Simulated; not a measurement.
# InGa, PBE: a self-consistent calculation at fixed positions

Program: an electronic-structure code (development build), plane waves with its own PAW datasets. The cell is a known structure type with other elements put in, at an estimated volume. It was generated, and needn't be a real material.

## Input

Lengths are in Å, energies in eV and positions fractional. Keys for the starting density, mixing and convergence are left out.

```yaml
crystal:
  lattice:
    - [0.0, 2.805001, 2.805001]
    - [2.805001, 0.0, 2.805001]
    - [2.805001, 2.805001, 0.0]
  atoms:
    - { symbol: In, position: [0.0, 0.0, 0.0] }
    - { symbol: Ga, position: [0.5, 0.5, 0.5] }
kpoints:
  mp_grid: { grid: [6, 6, 6], shift: [0.0, 0.0, 0.0] }
magnetization:
  spin_polarized: false
scf:
  occupations: { method: gaussian, width: 0.0109 }
  lower_state_search: "off"
hamiltonian:
  pseudopotentials: { kind: paw }
  xc: pbe
basis:
  ecutwfc: 420
```

## Result

- Free energy: -9380.5319 eV per cell, -4690.2659 eV per atom (its zero depends on the PAW datasets)
- Energy extrapolated to zero smearing: -9380.5317 eV per cell
- Valence electrons: 26
- k-points at the start of the run: 16
- Spin: not polarised

Electrons near each atom are the smooth valence density's integral over a sphere (radii in Å: In 1.40, Ga 1.40). The spheres may overlap, only waves up to 11 Å⁻¹ are summed, and the values aren't ionic charges.

| Atom | Electrons |
|---|---|
| In 1 | 11.52 |
| Ga 2 | 11.93 |

Long-wave Fourier components of the smooth valence density, as its integral over the cell times exp(-iG·r), in electrons:

| h k l | d, Å | Re | Im |
|---|---|---|---|
| 0 0 1 | 3.239 | -1.40 | 0.00 |
| 0 1 0 | 3.239 | -1.40 | 0.00 |
| 1 0 0 | 3.239 | -1.40 | 0.00 |
| 1 1 1 | 3.239 | -1.40 | 0.00 |
| 0 1 1 | 2.805 | 15.8 | 0.00 |
| 1 0 1 | 2.805 | 15.8 | 0.00 |
| 1 1 0 | 2.805 | 15.8 | 0.00 |
| 0 1 -1 | 1.983 | 11.5 | 0.00 |
| 1 0 -1 | 1.983 | 11.5 | 0.00 |
| 1 1 2 | 1.983 | 11.5 | 0.00 |
| 1 2 1 | 1.983 | 11.5 | 0.00 |
| 1 -1 0 | 1.983 | 11.5 | 0.00 |
| 2 1 1 | 1.983 | 11.5 | 0.00 |
| 0 1 2 | 1.692 | -2.42 | 0.00 |

This state isn't known to be the ground state.
